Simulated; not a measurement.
# RbO2, r2SCAN: a self-consistent calculation at fixed positions

Program: an electronic-structure code (development build), plane waves with its own PAW datasets. The system is an isolated atom, molecule or cluster in a periodic box.

## Input

Lengths are in Å, energies in eV and positions fractional. Keys for the starting density, mixing and convergence are left out.

```yaml
crystal:
  lattice:
    - [12.581862, 0.0, 0.0]
    - [0.0, 12.581862, 0.0]
    - [0.0, 0.0, 12.581862]
  atoms:
    - { symbol: Rb, position: [0.5, 0.5, 0.5] }
    - { symbol: O, position: [0.666032366, 0.5, 0.61518172] }
    - { symbol: O, position: [0.333967634, 0.5, 0.61518172] }
kpoints:
  mp_grid: { grid: [1, 1, 1], shift: [0.0, 0.0, 0.0] }
magnetization:
  spin_polarized: true
scf:
  occupations: { method: fermi_dirac }
hamiltonian:
  pseudopotentials: { kind: paw }
  xc: r2scan
basis:
  ecutwfc: 500
```

## Result

- Free energy: -4407.5387 eV per cell, -1469.1796 eV per atom (its zero depends on the PAW datasets)
- Energy extrapolated to zero smearing: -4407.4836 eV per cell
- Valence electrons: 21
- k-points at the start of the run: 1 (the crystal's symmetry wasn't imposed)
- Spin: collinear
- Total spin moment of the cell: about 3.0 μB

Electrons near each atom are the smooth valence density's integral over a sphere (radii in Å: Rb 1.40, O 0.95). The spheres may overlap, only waves up to 11 Å⁻¹ are summed, and the values aren't ionic charges. The spin moments are the program's own, from other spheres that don't overlap.

| Atom | Electrons | Spin moment, μB |
|---|---|---|
| Rb 1 | 7.48 | 0.02 |
| O 2 | 5.22 | 1.39 |
| O 3 | 5.22 | 1.39 |

Long-wave Fourier components of the smooth valence density, as its integral over the cell times exp(-iG·r), in electrons:

| h k l | d, Å | Re | Im |
|---|---|---|---|
| 0 0 1 | 12.582 | -17.3 | 8.27 |
| 0 1 0 | 12.582 | -20.4 | 0.00 |
| 1 0 0 | 12.582 | -14.2 | 0.00 |
| 0 1 1 | 8.897 | 16.7 | -8.06 |
| 0 1 -1 | 8.897 | 16.7 | 8.06 |
| 1 0 1 | 8.897 | 12.2 | -4.06 |
| 1 0 -1 | 8.897 | 12.2 | 4.06 |
| 1 1 0 | 8.897 | 13.8 | 0.00 |
| 1 -1 0 | 8.897 | 13.7 | 0.00 |
| 1 1 1 | 7.264 | -11.8 | 3.96 |
| 1 1 -1 | 7.264 | -11.8 | -3.96 |
| 1 -1 1 | 7.264 | -11.8 | 3.95 |
| 1 -1 -1 | 7.264 | -11.8 | -3.95 |
| 0 0 2 | 6.291 | 8.49 | -11.6 |

This state isn't known to be the ground state.
